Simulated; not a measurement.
# Bi4FeSe7, PBE: a self-consistent calculation at fixed positions

Program: an electronic-structure code (development build), plane waves with its own PAW datasets. The cell is a known structure type with other elements put in, then strained and with its atoms displaced. It was generated, and needn't be a real material.

## Input

Lengths are in Å, energies in eV and positions fractional. Keys for the starting density, mixing and convergence are left out.

```yaml
crystal:
  lattice:
    - [0.018957, 4.187976, 0.005063]
    - [6.653289, -2.063503, -0.016393]
    - [3.090403, -0.000584, -12.028327]
  atoms:
    - { symbol: Bi, position: [0.120146, 0.247619, 0.07627] }
    - { symbol: Bi, position: [0.878953, 0.762401, 0.917199] }
    - { symbol: Bi, position: [0.323795, 0.632198, 0.348828] }
    - { symbol: Bi, position: [0.674779, 0.367087, 0.65362] }
    - { symbol: Fe, position: [0.005741, 0.010696, 0.489827] }
    - { symbol: Se, position: [0.988398, 0.94644, 0.300704] }
    - { symbol: Se, position: [0.038077, 0.065322, 0.690489] }
    - { symbol: Se, position: [0.266073, 0.518322, 0.857742] }
    - { symbol: Se, position: [0.754388, 0.498399, 0.13401] }
    - { symbol: Se, position: [0.380138, 0.722033, 0.540869] }
    - { symbol: Se, position: [0.655823, 0.29695, 0.45718] }
    - { symbol: Se, position: [0.510448, 0.02422, 0.002134] }
kpoints:
  mp_grid: { grid: [5, 3, 2], shift: [0.5, 0.5, 0.5] }
magnetization:
  spin_polarized: false
scf:
  occupations: { method: fermi_dirac }
  lower_state_search: "off"
hamiltonian:
  pseudopotentials: { kind: paw }
  xc: pbe
basis:
  ecutwfc: 420
```

## Result

- Free energy: -92352.2689 eV per cell, -7696.0224 eV per atom (its zero depends on the PAW datasets)
- Energy extrapolated to zero smearing: -92352.1584 eV per cell
- Valence electrons: 188
- k-points at the start of the run: 15
- Spin: not polarised

Electrons near each atom are the smooth valence density's integral over a sphere (radii in Å: Bi 1.40, Fe 1.40, Se 1.40). The spheres may overlap, only waves up to 11 Å⁻¹ are summed, and the values aren't ionic charges.

| Atom | Electrons |
|---|---|
| Bi 1 | 12.67 |
| Bi 2 | 12.64 |
| Bi 3 | 12.69 |
| Bi 4 | 12.70 |
| Fe 5 | 15.23 |
| Se 6 | 14.96 |
| Se 7 | 14.96 |
| Se 8 | 14.95 |
| Se 9 | 14.95 |
| Se 10 | 14.98 |
| Se 11 | 14.99 |
| Se 12 | 14.98 |

Long-wave Fourier components of the smooth valence density, as its integral over the cell times exp(-iG·r), in electrons:

| h k l | d, Å | Re | Im |
|---|---|---|---|
| 0 0 1 | 12.022 | -11.8 | -0.54 |
| 0 1 0 | 6.449 | 4.55 | -2.34 |
| 0 1 1 | 6.390 | -6.48 | -1.81 |
| 0 0 2 | 6.011 | 31.8 | 0.95 |
| 0 1 -1 | 5.169 | -14.8 | 0.83 |
| 0 1 2 | 5.078 | -17.3 | -2.49 |
| 0 0 3 | 4.007 | 2.81 | -3.59 |
| 1 0 0 | 3.994 | 13.5 | 0.20 |
| 1 -1 0 | 3.972 | 16.7 | -0.56 |
| 0 1 -2 | 3.933 | 36.8 | -3.28 |
| 1 0 1 | 3.879 | 5.65 | -1.83 |
| 0 1 3 | 3.866 | -5.73 | -2.63 |
| 1 -1 -1 | 3.864 | 4.43 | -2.49 |
| 1 0 -1 | 3.708 | -8.39 | 3.59 |

This state isn't known to be the ground state.
